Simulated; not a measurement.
# CrF6K2Na, a composed functional: a self-consistent calculation at fixed positions

Program: an electronic-structure code (development build), plane waves with its own PAW datasets. The cell is a slab in vacuum. It was generated, and needn't be a real material.

## Input

Lengths are in Å, energies in eV and positions fractional. Keys for the starting density, mixing and convergence are left out.

```yaml
crystal:
  lattice:
    - [5.848436, 0.0, 0.0]
    - [2.892318, -4.903875, 0.0]
    - [0.0, 0.0, 14.184219]
  atoms:
    - { symbol: Cr, position: [0.148328, 0.124997, 0.123724] }
    - { symbol: F, position: [0.437644, 0.964191, 0.199022] }
    - { symbol: F, position: [0.987482, 0.415319, 0.196984] }
    - { symbol: F, position: [0.801862, 0.30896, 0.048587] }
    - { symbol: F, position: [0.259046, 0.831712, 0.039709] }
    - { symbol: F, position: [0.283761, 0.265273, 0.039855] }
    - { symbol: F, position: [0.965577, 0.969249, 0.200046] }
    - { symbol: K, position: [0.458531, 0.455354, 0.208394] }
    - { symbol: K, position: [0.79245, 0.801456, 0.039622] }
    - { symbol: Na, position: [0.841861, 0.778691, 0.293331] }
kpoints:
  mp_grid: { grid: [4, 4, 1], shift: [0.5, 0.5, 0.0] }
magnetization:
  spin_polarized: false
scf:
  occupations: { method: methfessel_paxton, width: 0.0107 }
  lower_state_search: "off"
hamiltonian:
  pseudopotentials: { kind: paw }
  xc: { exchange: r2scan, correlation: pbe }
basis:
  ecutwfc: 500
```

## Result

- Free energy: -12822.4437 eV per cell, -1282.2444 eV per atom (its zero depends on the PAW datasets)
- Energy extrapolated to zero smearing: -12822.4435 eV per cell
- Valence electrons: 83
- k-points at the start of the run: 8
- Spin: not polarised

Electrons near each atom are the smooth valence density's integral over a sphere (radii in Å: Cr 1.40, F 0.96, K 1.40, Na 1.40). The spheres may overlap, only waves up to 11 Å⁻¹ are summed, and the values aren't ionic charges.

| Atom | Electrons |
|---|---|
| Cr 1 | 14.83 |
| F 2 | 6.80 |
| F 3 | 6.82 |
| F 4 | 6.72 |
| F 5 | 6.74 |
| F 6 | 6.76 |
| F 7 | 6.77 |
| K 8 | 7.81 |
| K 9 | 7.81 |
| Na 10 | 8.34 |

Long-wave Fourier components of the smooth valence density, as its integral over the cell times exp(-iG·r), in electrons:

| h k l | d, Å | Re | Im |
|---|---|---|---|
| 0 0 1 | 14.184 | 45.0 | -53.7 |
| 0 0 2 | 7.092 | -5.36 | -38.9 |
| 1 0 0 | 5.037 | 13.5 | -5.25 |
| 1 1 0 | 5.009 | -7.33 | -9.50 |
| 0 1 0 | 4.904 | 12.5 | -3.57 |
| 1 0 1 | 4.747 | 4.08 | -18.6 |
| 1 0 -1 | 4.747 | 8.36 | 0.58 |
| 0 0 3 | 4.728 | -4.68 | -5.67 |
| 1 1 1 | 4.723 | -5.84 | -6.59 |
| 1 1 -1 | 4.723 | 3.72 | -17.2 |
| 0 1 1 | 4.635 | 6.84 | -16.7 |
| 0 1 -1 | 4.635 | 9.16 | -0.81 |
| 1 0 2 | 4.107 | -14.1 | -10.6 |
| 1 0 -2 | 4.107 | 10.7 | 2.22 |

This state isn't known to be the ground state.
